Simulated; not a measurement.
# YSb, PBE: a self-consistent calculation at fixed positions

Program: an electronic-structure code (development build), plane waves with its own PAW datasets. The cell is a crystal's, with a point defect. It was generated, and needn't be a real material.

## Input

Lengths are in Å, energies in eV and positions fractional. Keys for the starting density, mixing and convergence are left out.

```yaml
crystal:
  lattice:
    - [-0.007148, 3.114854, 3.192403]
    - [3.1029, 0.018347, 3.166908]
    - [3.093835, 3.080295, 0.027411]
  atoms:
    - { symbol: "Y", position: [0.006126, 0.977383, 0.007946] }
    - { symbol: Sb, position: [0.493177, 0.491108, 0.496114] }
kpoints:
  mp_grid: { grid: [5, 5, 5], shift: [0.5, 0.5, 0.5] }
magnetization:
  spin_polarized: false
scf:
  occupations: { method: fermi_dirac, width: 0.0182 }
  lower_state_search: "off"
hamiltonian:
  pseudopotentials: { kind: paw }
  xc: pbe
basis:
  ecutwfc: 420
```

## Result

- Free energy: -10335.4829 eV per cell, -5167.7415 eV per atom (its zero depends on the PAW datasets)
- Energy extrapolated to zero smearing: -10335.4824 eV per cell
- Valence electrons: 26
- k-points at the start of the run: 63
- Spin: not polarised

Electrons near each atom are the smooth valence density's integral over a sphere (radii in Å: Y 1.40, Sb 1.40). The spheres may overlap, only waves up to 11 Å⁻¹ are summed, and the values aren't ionic charges.

| Atom | Electrons |
|---|---|
| Y 1 | 8.80 |
| Sb 2 | 13.30 |

Long-wave Fourier components of the smooth valence density, as its integral over the cell times exp(-iG·r), in electrons:

| h k l | d, Å | Re | Im |
|---|---|---|---|
| 1 0 0 | 3.626 | -4.01 | -0.69 |
| 1 1 1 | 3.615 | -3.94 | -0.93 |
| 0 1 0 | 3.587 | -4.05 | 0.32 |
| 0 0 1 | 3.573 | -4.00 | -0.56 |
| 1 1 0 | 3.166 | 14.8 | 1.49 |
| 0 1 1 | 3.102 | 14.5 | 1.23 |
| 1 0 1 | 3.088 | 14.4 | 0.15 |
| 2 1 1 | 2.229 | 9.99 | 1.14 |
| 1 2 1 | 2.216 | 9.85 | 1.84 |
| 1 0 -1 | 2.215 | 9.99 | 0.16 |
| 1 -1 0 | 2.194 | 9.79 | -0.69 |
| 0 1 -1 | 2.192 | 9.79 | 0.85 |
| 1 1 2 | 2.183 | 9.72 | 0.96 |
| 2 1 0 | 1.911 | -2.78 | -0.61 |

This state isn't known to be the ground state.
